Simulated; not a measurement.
# RhLa2, PBEsol with spin-orbit coupling: a self-consistent calculation at fixed positions

Program: an electronic-structure code (development build), plane waves with its own PAW datasets. The cell is a known structure type with other elements put in, then strained and with its atoms displaced. It was generated, and needn't be a real material.

## Input

Lengths are in Å, energies in eV and positions fractional. Keys for the starting density, mixing and convergence are left out.

```yaml
crystal:
  lattice:
    - [0.049714, 3.473089, 3.62387]
    - [3.565197, -0.076278, 3.749862]
    - [3.501124, 3.535008, -0.012205]
  atoms:
    - { symbol: Rh, position: [1.4e-05, 0.013179, 0.98782] }
    - { symbol: La, position: [0.23103, 0.256864, 0.283734] }
    - { symbol: La, position: [0.766854, 0.707525, 0.769004] }
kpoints:
  mp_grid: { grid: [5, 4, 4], shift: [0.0, 0.0, 0.5] }
magnetization:
  noncollinear: true
  spin_orbit: true
scf:
  occupations: { method: fermi_dirac, width: 0.0502 }
hamiltonian:
  pseudopotentials: { kind: paw_fr }
  xc: pbesol
basis:
  ecutwfc: 420
```

## Result

- Free energy: -18674.5291 eV per cell, -6224.8430 eV per atom (its zero depends on the PAW datasets)
- Energy extrapolated to zero smearing: -18674.5137 eV per cell
- Valence electrons: 39
- k-points at the start of the run: 40
- Spin: spinor wavefunctions, with every site's spin moment under 0.01 μB

Electrons near each atom are the smooth valence density's integral over a sphere (radii in Å: Rh 1.40, La 1.40). The spheres may overlap, only waves up to 11 Å⁻¹ are summed, and the values aren't ionic charges.

| Atom | Electrons |
|---|---|
| Rh 1 | 16.23 |
| La 2 | 8.27 |
| La 3 | 8.27 |

Long-wave Fourier components of the smooth valence density, as its integral over the cell times exp(-iG·r), in electrons:

| h k l | d, Å | Re | Im |
|---|---|---|---|
| 0 1 0 | 4.232 | 11.4 | -1.35 |
| 0 0 1 | 4.134 | 12.6 | 1.14 |
| 1 1 1 | 4.117 | 14.3 | -0.13 |
| 1 0 0 | 4.043 | 14.4 | 0.01 |
| 1 1 0 | 3.689 | 1.76 | -2.33 |
| 1 0 1 | 3.540 | 2.08 | 2.56 |
| 0 1 1 | 3.507 | 2.30 | 0.45 |
| 0 1 -1 | 2.605 | 15.0 | 0.15 |
| 1 2 1 | 2.583 | 15.0 | -0.47 |
| 2 1 1 | 2.507 | 14.5 | -0.29 |
| 1 0 -1 | 2.503 | 14.3 | 0.25 |
| 1 -1 0 | 2.495 | 14.1 | 0.19 |
| 1 1 2 | 2.487 | 14.2 | -0.52 |
| 1 2 0 | 2.251 | 8.47 | -1.12 |

This state isn't known to be the ground state.
